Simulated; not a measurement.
# Br4Yb4Be3Se3, a composed functional: a self-consistent calculation at fixed positions

Program: an electronic-structure code (development build), plane waves with its own PAW datasets. The cell is a stack of two films. It was generated, and needn't be a real material.

## Input

Lengths are in Å, energies in eV and positions fractional. Keys for the starting density, mixing and convergence are left out.

```yaml
crystal:
  lattice:
    - [3.822618, 0.001309, 0.00216]
    - [1.018655, -3.553321, -0.001359]
    - [0.012308, 0.01188, 21.75165]
  atoms:
    - { symbol: Br, position: [0.972175, 0.953206, 0.047644] }
    - { symbol: Br, position: [0.35749, 0.314763, 0.20786] }
    - { symbol: Br, position: [0.705071, 0.507211, 0.357144] }
    - { symbol: Br, position: [0.011895, 0.953638, 0.531887] }
    - { symbol: Yb, position: [0.663847, 0.530885, 0.114758] }
    - { symbol: Yb, position: [0.948883, 0.943028, 0.28695] }
    - { symbol: Yb, position: [0.378477, 0.23865, 0.445054] }
    - { symbol: Yb, position: [0.762117, 0.607787, 0.610653] }
    - { symbol: Be, position: [0.905, 0.41922, 0.735595] }
    - { symbol: Be, position: [0.423516, 0.913619, 0.855916] }
    - { symbol: Be, position: [0.842469, 0.389615, 0.966261] }
    - { symbol: Se, position: [0.384177, 0.365379, 0.706383] }
    - { symbol: Se, position: [0.908848, 0.875678, 0.806355] }
    - { symbol: Se, position: [0.459745, 0.351593, 0.912121] }
kpoints:
  mp_grid: { grid: [5, 5, 1], shift: [0.0, 0.0, 0.5] }
magnetization:
  spin_polarized: false
scf:
  occupations: { method: fermi_dirac, width: 0.0115 }
  lower_state_search: "off"
hamiltonian:
  pseudopotentials: { kind: paw }
  xc: { exchange: slater, correlation: pbe }
basis:
  ecutwfc: 420
```

## Result

- Free energy: -80833.2869 eV per cell, -5773.8062 eV per atom (its zero depends on the PAW datasets)
- Energy extrapolated to zero smearing: -80833.2849 eV per cell
- Valence electrons: 178
- k-points at the start of the run: 13
- Spin: not polarised

Electrons near each atom are the smooth valence density's integral over a sphere (radii in Å: Br 1.40, Yb 1.40, Be 1.31, Se 1.40). The spheres may overlap, only waves up to 11 Å⁻¹ are summed, and the values aren't ionic charges.

| Atom | Electrons |
|---|---|
| Br 1 | 6.20 |
| Br 2 | 6.16 |
| Br 3 | 6.30 |
| Br 4 | 6.23 |
| Yb 5 | 22.29 |
| Yb 6 | 22.30 |
| Yb 7 | 22.17 |
| Yb 8 | 22.21 |
| Be 9 | 2.52 |
| Be 10 | 2.27 |
| Be 11 | 2.02 |
| Se 12 | 15.27 |
| Se 13 | 15.19 |
| Se 14 | 15.29 |

Long-wave Fourier components of the smooth valence density, as its integral over the cell times exp(-iG·r), in electrons:

| h k l | d, Å | Re | Im |
|---|---|---|---|
| 0 0 1 | 21.752 | -13.3 | -1.94 |
| 0 0 2 | 10.876 | -10.0 | -5.75 |
| 0 0 3 | 7.250 | -1.69 | -3.40 |
| 0 0 4 | 5.438 | -18.7 | -4.57 |
| 0 0 5 | 4.350 | -23.0 | -16.5 |
| 1 0 0 | 3.675 | -10.1 | 24.3 |
| 0 0 6 | 3.625 | -29.8 | 48.4 |
| 1 0 1 | 3.624 | -0.77 | 0.79 |
| 1 0 -1 | 3.623 | -7.14 | 16.1 |
| 0 1 0 | 3.554 | -18.8 | -8.59 |
| 0 1 -1 | 3.508 | -4.90 | 19.2 |
| 0 1 1 | 3.507 | -8.81 | -8.63 |
| 1 0 2 | 3.483 | 4.83 | -2.53 |
| 1 0 -2 | 3.480 | -51.0 | -10.9 |

This state isn't known to be the ground state.
